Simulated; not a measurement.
# S4Tl3Ta, HSE06: a self-consistent calculation at fixed positions

Program: an electronic-structure code (development build), plane waves with its own PAW datasets. The cell is strained, with displaced atoms. It was generated, and needn't be a real material.

## Input

Lengths are in Å, energies in eV and positions fractional. Keys for the starting density, mixing and convergence are left out.

```yaml
crystal:
  lattice:
    - [-3.831355, 3.816729, 3.780165]
    - [3.889217, -3.853414, 3.874712]
    - [3.813905, 3.835964, -3.81685]
  atoms:
    - { symbol: S, position: [0.359883, 0.368664, 0.357439] }
    - { symbol: S, position: [0.645692, 0.993915, 0.006503] }
    - { symbol: S, position: [0.99958, 0.992728, 0.638899] }
    - { symbol: S, position: [0.003397, 0.644027, 0.018071] }
    - { symbol: Tl, position: [0.992296, 0.500192, 0.512726] }
    - { symbol: Tl, position: [0.510572, 0.015606, 0.509078] }
    - { symbol: Tl, position: [0.509941, 0.518265, 0.001684] }
    - { symbol: Ta, position: [0.001859, 0.008353, 0.996329] }
kpoints:
  mp_grid: { grid: [2, 2, 2], shift: [0, 0, 0] }
magnetization:
  spin_polarized: false
scf:
  occupations: { method: methfessel_paxton, width: 0.0354 }
hamiltonian:
  pseudopotentials: { kind: paw }
  xc: hse06
basis:
  ecutwfc: 420
```

## Result

The hybrid ran on the mesh above. Its free energy and density were then corrected to a 4×4×4 mesh, by adding the change that a PBE run showed between the two meshes.

- Free energy: -47891.0499 eV per cell, -5986.3812 eV per atom (its zero depends on the PAW datasets)
- Valence electrons: 76
- k-points at the start of the run: 8
- Spin: not polarised

Electrons near each atom are the smooth valence density's integral over a sphere (radii in Å: S 1.32, Tl 1.40, Ta 1.40). The spheres may overlap, only waves up to 11 Å⁻¹ are summed, and the values aren't ionic charges.

| Atom | Electrons |
|---|---|
| S 1 | 5.29 |
| S 2 | 5.33 |
| S 3 | 5.33 |
| S 4 | 5.24 |
| Tl 5 | 11.15 |
| Tl 6 | 11.15 |
| Tl 7 | 11.16 |
| Ta 8 | 11.08 |

Long-wave Fourier components of the smooth valence density, as the integral over the cell of the density times exp(-iG·r), in electrons:

| h k l | d, Å | Re | Im |
|---|---|---|---|
| 0 1 0 | 5.471 | 3.05 | 0.28 |
| 1 -1 0 | 5.441 | 3.47 | 0.37 |
| 0 1 -1 | 5.438 | 2.97 | 1.22 |
| 0 0 1 | 5.417 | 3.23 | 0.73 |
| 1 0 -1 | 5.389 | 3.22 | -0.87 |
| 1 0 0 | 5.386 | 3.32 | 1.71 |
| 1 -1 -1 | 3.851 | 24.7 | 2.41 |
| 1 1 -1 | 3.827 | 23.8 | -2.11 |
| 1 -1 1 | 3.826 | 24.8 | 0.83 |
| 1 -2 0 | 3.163 | -1.81 | 5.90 |
| 0 2 -1 | 3.156 | -1.92 | -8.94 |
| 1 -2 1 | 3.150 | -1.09 | 8.52 |
| 0 1 1 | 3.144 | -1.49 | 8.68 |
| 1 1 0 | 3.131 | -1.66 | 6.65 |

This state isn't known to be the ground state.
